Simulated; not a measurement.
# N4Al4O, r2SCAN: a self-consistent calculation at fixed positions

Program: an electronic-structure code (development build), plane waves with its own PAW datasets. The cell is a crystal's, with a point defect. It was generated, and needn't be a real material.

## Input

Lengths are in Å, energies in eV and positions fractional. Keys for the starting density, mixing and convergence are left out.

```yaml
crystal:
  lattice:
    - [4.740704, 2.726849, 0.087166]
    - [-1.567569, 2.704911, 0.03506]
    - [0.041815, 0.089116, 5.170983]
  atoms:
    - { symbol: "N", position: [0.335113, 0.993023, 0.37298] }
    - { symbol: "N", position: [0.827094, 0.497176, 0.369529] }
    - { symbol: "N", position: [0.188581, 0.494186, 0.874494] }
    - { symbol: "N", position: [0.680971, 0.994806, 0.880442] }
    - { symbol: Al, position: [0.326993, 0.988763, 0.972586] }
    - { symbol: Al, position: [0.832725, 0.486464, 0.990664] }
    - { symbol: Al, position: [0.16714, 0.460372, 0.495532] }
    - { symbol: Al, position: [0.657057, 0.985683, 0.489773] }
    - { symbol: O, position: [0.027345, 0.053954, 0.740743] }
kpoints:
  mp_grid: { grid: [4, 6, 4], shift: [0.0, 0.5, 0.5] }
magnetization:
  spin_polarized: false
scf:
  occupations: { method: fermi_dirac }
  lower_state_search: "off"
hamiltonian:
  pseudopotentials: { kind: paw }
  xc: r2scan
basis:
  ecutwfc: 500
```

## Result

- Free energy: -4274.1817 eV per cell, -474.9091 eV per atom (its zero depends on the PAW datasets)
- Energy extrapolated to zero smearing: -4274.1423 eV per cell
- Valence electrons: 38
- k-points at the start of the run: 48
- Spin: not polarised

Electrons near each atom are the smooth valence density's integral over a sphere (radii in Å: N 1.02, Al 1.40, O 0.95). The spheres may overlap, only waves up to 11 Å⁻¹ are summed, and the values aren't ionic charges.

| Atom | Electrons |
|---|---|
| N 1 | 5.13 |
| N 2 | 5.13 |
| N 3 | 5.19 |
| N 4 | 5.13 |
| Al 5 | 3.44 |
| Al 6 | 3.29 |
| Al 7 | 3.45 |
| Al 8 | 3.19 |
| O 9 | 5.74 |

Long-wave Fourier components of the smooth valence density, as its integral over the cell times exp(-iG·r), in electrons:

| h k l | d, Å | Re | Im |
|---|---|---|---|
| 1 0 0 | 5.467 | 4.91 | -0.94 |
| 0 0 1 | 5.168 | -0.23 | 5.23 |
| 1 0 1 | 3.816 | 0.96 | 5.02 |
| 1 0 -1 | 3.698 | -1.54 | -4.64 |
| 0 1 0 | 3.126 | 4.34 | -1.54 |
| 2 0 0 | 2.733 | -4.68 | -0.59 |
| 1 -1 0 | 2.718 | -2.22 | 1.16 |
| 1 1 0 | 2.709 | -2.82 | -2.08 |
| 0 1 1 | 2.701 | 1.20 | 3.98 |
| 0 1 -1 | 2.649 | -1.63 | -3.76 |
| 0 0 2 | 2.584 | -3.18 | 12.2 |
| 2 0 1 | 2.449 | 6.83 | -2.98 |
| 1 1 1 | 2.435 | -5.58 | 10.8 |
| 1 -1 -1 | 2.409 | 8.12 | 2.47 |

This state isn't known to be the ground state.
